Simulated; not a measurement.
# La3Mg3Tl3, a composed functional: a self-consistent calculation at fixed positions

Program: an electronic-structure code (development build), plane waves with its own PAW datasets. The cell is strained, with displaced atoms. It was generated, and needn't be a real material.

## Input

Lengths are in Å, energies in eV and positions fractional. Keys for the starting density, mixing and convergence are left out.

```yaml
crystal:
  lattice:
    - [7.868903, 0.031799, 0.02599]
    - [-3.906912, 6.463263, 0.00623]
    - [0.015895, 0.013577, 4.819841]
  atoms:
    - { symbol: La, position: [0.429051, 0.999714, 0.992531] }
    - { symbol: La, position: [0.578742, 0.586364, 0.992721] }
    - { symbol: La, position: [0.991887, 0.425362, 0.003106] }
    - { symbol: Mg, position: [0.739659, 0.989131, 0.503377] }
    - { symbol: Mg, position: [0.243259, 0.242247, 0.504446] }
    - { symbol: Mg, position: [0.001991, 0.746172, 0.515039] }
    - { symbol: Tl, position: [0.006368, 0.005053, 0.000816] }
    - { symbol: Tl, position: [0.672398, 0.333923, 0.499849] }
    - { symbol: Tl, position: [0.340739, 0.676767, 0.49517] }
kpoints:
  mp_grid: { grid: [3, 3, 4], shift: [0.5, 0.5, 0.0] }
magnetization:
  spin_polarized: false
scf:
  occupations: { method: fermi_dirac }
  lower_state_search: "off"
hamiltonian:
  pseudopotentials: { kind: paw }
  xc: { exchange: rpbe, correlation: lyp }
basis:
  ecutwfc: 420
```

## Result

- Free energy: -58879.1423 eV per cell, -6542.1269 eV per atom (its zero depends on the PAW datasets)
- Energy extrapolated to zero smearing: -58879.0842 eV per cell
- Valence electrons: 102
- k-points at the start of the run: 19
- Spin: not polarised

Electrons near each atom are the smooth valence density's integral over a sphere (radii in Å: La 1.40, Mg 1.40, Tl 1.40). The spheres may overlap, only waves up to 11 Å⁻¹ are summed, and the values aren't ionic charges.

| Atom | Electrons |
|---|---|
| La 1 | 8.25 |
| La 2 | 8.22 |
| La 3 | 8.23 |
| Mg 4 | 8.96 |
| Mg 5 | 8.91 |
| Mg 6 | 8.95 |
| Tl 7 | 11.48 |
| Tl 8 | 11.54 |
| Tl 9 | 11.56 |

Long-wave Fourier components of the smooth valence density, as its integral over the cell times exp(-iG·r), in electrons:

| h k l | d, Å | Re | Im |
|---|---|---|---|
| 1 0 0 | 6.750 | 1.91 | 0.72 |
| 1 -1 0 | 6.701 | 1.14 | 0.15 |
| 0 1 0 | 6.479 | 3.37 | 1.20 |
| 0 0 1 | 4.820 | -14.1 | 1.38 |
| 1 0 1 | 3.939 | 5.42 | 0.19 |
| 2 -1 0 | 3.934 | 11.7 | -8.50 |
| 1 -1 1 | 3.918 | 6.65 | 0.44 |
| 1 -1 -1 | 3.908 | 4.72 | -0.39 |
| 1 0 -1 | 3.907 | 5.70 | -0.31 |
| 0 1 1 | 3.878 | 4.28 | -0.30 |
| 0 1 -1 | 3.857 | 5.24 | -1.07 |
| 1 1 0 | 3.800 | 9.99 | 2.94 |
| 1 -2 0 | 3.773 | 13.0 | 6.94 |
| 2 0 0 | 3.375 | 3.07 | -1.55 |

This state isn't known to be the ground state.
